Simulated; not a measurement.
# NaCd4As3, PBE: a self-consistent calculation at fixed positions

Program: an electronic-structure code (development build), plane waves with its own PAW datasets. The cell matches entry 4326071 of the Crystallography Open Database, at 1.005 times its volume per atom.

## Input

Lengths are in Å, energies in eV and positions fractional. Keys for the starting density, mixing and convergence are left out.

```yaml
crystal:
  lattice:
    - [2.230931, 3.864079, 0.0]
    - [-2.230931, 3.864079, 0.0]
    - [0.0, -2.576053, 11.245303]
  atoms:
    - { symbol: Na, position: [0.5, 0.5, 0.5] }
    - { symbol: Cd, position: [0.09568, 0.09568, 0.28704] }
    - { symbol: Cd, position: [0.90432, 0.90432, 0.71296] }
    - { symbol: Cd, position: [0.29908, 0.29908, 0.89724] }
    - { symbol: Cd, position: [0.70092, 0.70092, 0.10276] }
    - { symbol: As, position: [0.22053, 0.22053, 0.66159] }
    - { symbol: As, position: [0.77947, 0.77947, 0.33841] }
    - { symbol: As, position: [0.0, 0.0, 0.0] }
kpoints:
  mp_grid: { grid: [5, 5, 2], shift: [0.0, 0.0, 0.0] }
magnetization:
  spin_polarized: false
scf:
  occupations: { method: fermi_dirac }
  lower_state_search: "off"
hamiltonian:
  pseudopotentials: { kind: paw }
  xc: pbe
basis:
  ecutwfc: 420
```

## Result

- Free energy: -49074.2349 eV per cell, -6134.2794 eV per atom (its zero depends on the PAW datasets)
- Energy extrapolated to zero smearing: -49074.2226 eV per cell
- Valence electrons: 134
- k-points at the start of the run: 18
- Spin: not polarised

Electrons near each atom are the smooth valence density's integral over a sphere (radii in Å: Na 1.40, Cd 1.40, As 1.40). The spheres may overlap, only waves up to 11 Å⁻¹ are summed, and the values aren't ionic charges.

| Atom | Electrons |
|---|---|
| Na 1 | 8.24 |
| Cd 2 | 18.78 |
| Cd 3 | 18.78 |
| Cd 4 | 18.70 |
| Cd 5 | 18.70 |
| As 6 | 14.13 |
| As 7 | 14.13 |
| As 8 | 14.04 |

Long-wave Fourier components of the smooth valence density, as its integral over the cell times exp(-iG·r), in electrons:

| h k l | d, Å | Re | Im |
|---|---|---|---|
| 0 0 1 | 11.245 | 12.4 | 0.00 |
| 0 0 2 | 5.623 | -12.3 | 0.00 |
| 0 1 0 | 3.839 | 24.7 | 0.00 |
| 1 0 0 | 3.839 | 24.7 | 0.00 |
| 1 1 -1 | 3.839 | 24.7 | 0.00 |
| 0 1 -1 | 3.767 | -16.7 | 0.00 |
| 1 0 -1 | 3.767 | -16.7 | 0.00 |
| 1 1 0 | 3.767 | -16.7 | 0.00 |
| 0 0 3 | 3.748 | 35.8 | 0.00 |
| 0 1 1 | 3.513 | 22.4 | 0.00 |
| 1 0 1 | 3.513 | 22.4 | 0.00 |
| 1 1 -2 | 3.513 | 22.4 | 0.00 |
| 0 1 -2 | 3.353 | -36.1 | 0.00 |
| 1 0 -2 | 3.353 | -36.1 | 0.00 |

This state isn't known to be the ground state.
